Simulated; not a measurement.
# NiTe2, r2SCAN: a self-consistent calculation at fixed positions

Program: an electronic-structure code (development build), plane waves with its own PAW datasets. The cell is a known structure type with other elements put in, then strained and with its atoms displaced. It was generated, and needn't be a real material.

## Input

Lengths are in Å, energies in eV and positions fractional. Keys for the starting density, mixing and convergence are left out.

```yaml
crystal:
  lattice:
    - [3.49761, 2.198371, 0.024571]
    - [3.517523, -2.230823, 0.042904]
    - [-0.044275, 0.021041, -4.939935]
  atoms:
    - { symbol: Ni, position: [0.047999, 0.018158, 0.976822] }
    - { symbol: Te, position: [0.648249, 0.694156, 0.755601] }
    - { symbol: Te, position: [0.264899, 0.304846, 0.240449] }
kpoints:
  mp_grid: { grid: [5, 5, 4], shift: [0.5, 0.0, 0.0] }
magnetization:
  spin_polarized: false
scf:
  occupations: { method: fermi_dirac }
  lower_state_search: "off"
hamiltonian:
  pseudopotentials: { kind: paw }
  xc: r2scan
basis:
  ecutwfc: 500
```

## Result

- Free energy: -19834.4357 eV per cell, -6611.4786 eV per atom (its zero depends on the PAW datasets)
- Energy extrapolated to zero smearing: -19834.4047 eV per cell
- Valence electrons: 50
- k-points at the start of the run: 51
- Spin: not polarised

Electrons near each atom are the smooth valence density's integral over a sphere (radii in Å: Ni 1.38, Te 1.40). The spheres may overlap, only waves up to 11 Å⁻¹ are summed, and the values aren't ionic charges.

| Atom | Electrons |
|---|---|
| Ni 1 | 17.81 |
| Te 2 | 14.02 |
| Te 3 | 14.16 |

Long-wave Fourier components of the smooth valence density, as its integral over the cell times exp(-iG·r), in electrons:

| h k l | d, Å | Re | Im |
|---|---|---|---|
| 0 0 1 | 4.939 | 17.1 | 2.33 |
| 0 1 0 | 3.760 | 7.30 | -1.74 |
| 1 0 0 | 3.730 | 6.61 | -6.56 |
| 1 1 0 | 3.507 | -2.00 | -10.3 |
| 0 1 -1 | 3.017 | 30.5 | -3.69 |
| 1 0 -1 | 2.981 | 28.7 | -1.56 |
| 1 0 1 | 2.972 | -3.52 | -7.14 |
| 0 1 1 | 2.968 | -4.16 | 0.12 |
| 1 1 -1 | 2.885 | -0.74 | -10.4 |
| 1 1 1 | 2.835 | 23.2 | -0.51 |
| 0 0 2 | 2.470 | -3.69 | 3.13 |
| 1 -1 0 | 2.215 | 24.3 | 1.48 |
| 0 1 -2 | 2.080 | 15.4 | -4.40 |
| 1 2 0 | 2.075 | 19.7 | -2.51 |

This state isn't known to be the ground state.
